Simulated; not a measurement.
# La3Br3In, PBE: a self-consistent calculation at fixed positions

Program: an electronic-structure code (development build), plane waves with its own PAW datasets. The cell is a known structure type with other elements put in, then strained and with its atoms displaced. It was generated, and needn't be a real material.

## Input

Lengths are in Å, energies in eV and positions fractional. Keys for the starting density, mixing and convergence are left out.

```yaml
crystal:
  lattice:
    - [6.10321, -0.021303, 0.000914]
    - [-0.021303, 6.035097, 0.005829]
    - [0.000914, 0.005829, 6.081319]
  atoms:
    - { symbol: La, position: [0.50402, 0.494224, 0.02401] }
    - { symbol: La, position: [0.944723, 0.481412, 0.576361] }
    - { symbol: La, position: [0.519171, 0.999104, 0.508257] }
    - { symbol: Br, position: [0.467392, 0.94696, 0.036098] }
    - { symbol: Br, position: [0.013702, 0.512135, 0.025955] }
    - { symbol: Br, position: [0.025876, 0.035966, 0.519373] }
    - { symbol: In, position: [0.521932, 0.485581, 0.479153] }
kpoints:
  mp_grid: { grid: [3, 3, 3], shift: [0.0, 0.0, 0.0] }
magnetization:
  spin_polarized: false
scf:
  occupations: { method: fermi_dirac, width: 0.036 }
  lower_state_search: "off"
hamiltonian:
  pseudopotentials: { kind: paw }
  xc: pbe
basis:
  ecutwfc: 420
```

## Result

- Free energy: -32704.5534 eV per cell, -4672.0791 eV per atom (its zero depends on the PAW datasets)
- Energy extrapolated to zero smearing: -32704.5455 eV per cell
- Valence electrons: 67
- k-points at the start of the run: 14
- Spin: not polarised

Electrons near each atom are the smooth valence density's integral over a sphere (radii in Å: La 1.40, Br 1.40, In 1.40). The spheres may overlap, only waves up to 11 Å⁻¹ are summed, and the values aren't ionic charges.

| Atom | Electrons |
|---|---|
| La 1 | 8.33 |
| La 2 | 8.37 |
| La 3 | 8.27 |
| Br 4 | 6.19 |
| Br 5 | 6.18 |
| Br 6 | 6.18 |
| In 7 | 11.91 |

Long-wave Fourier components of the smooth valence density, as its integral over the cell times exp(-iG·r), in electrons:

| h k l | d, Å | Re | Im |
|---|---|---|---|
| 1 0 0 | 6.103 | -14.4 | 3.08 |
| 0 0 1 | 6.081 | -13.3 | 0.03 |
| 0 1 0 | 6.035 | -14.3 | -1.24 |
| 1 0 1 | 4.309 | -0.91 | 1.01 |
| 1 0 -1 | 4.307 | 1.21 | -10.0 |
| 1 -1 0 | 4.306 | -0.99 | -2.38 |
| 0 1 1 | 4.288 | -1.18 | 4.04 |
| 0 1 -1 | 4.279 | -2.61 | 4.28 |
| 1 1 0 | 4.276 | 0.14 | -5.91 |
| 1 -1 -1 | 3.516 | -4.99 | 4.87 |
| 1 -1 1 | 3.513 | -4.41 | -0.26 |
| 1 1 1 | 3.501 | -3.65 | -0.51 |
| 1 1 -1 | 3.495 | -5.27 | 4.58 |
| 2 0 0 | 3.051 | 27.1 | -1.18 |

This state isn't known to be the ground state.
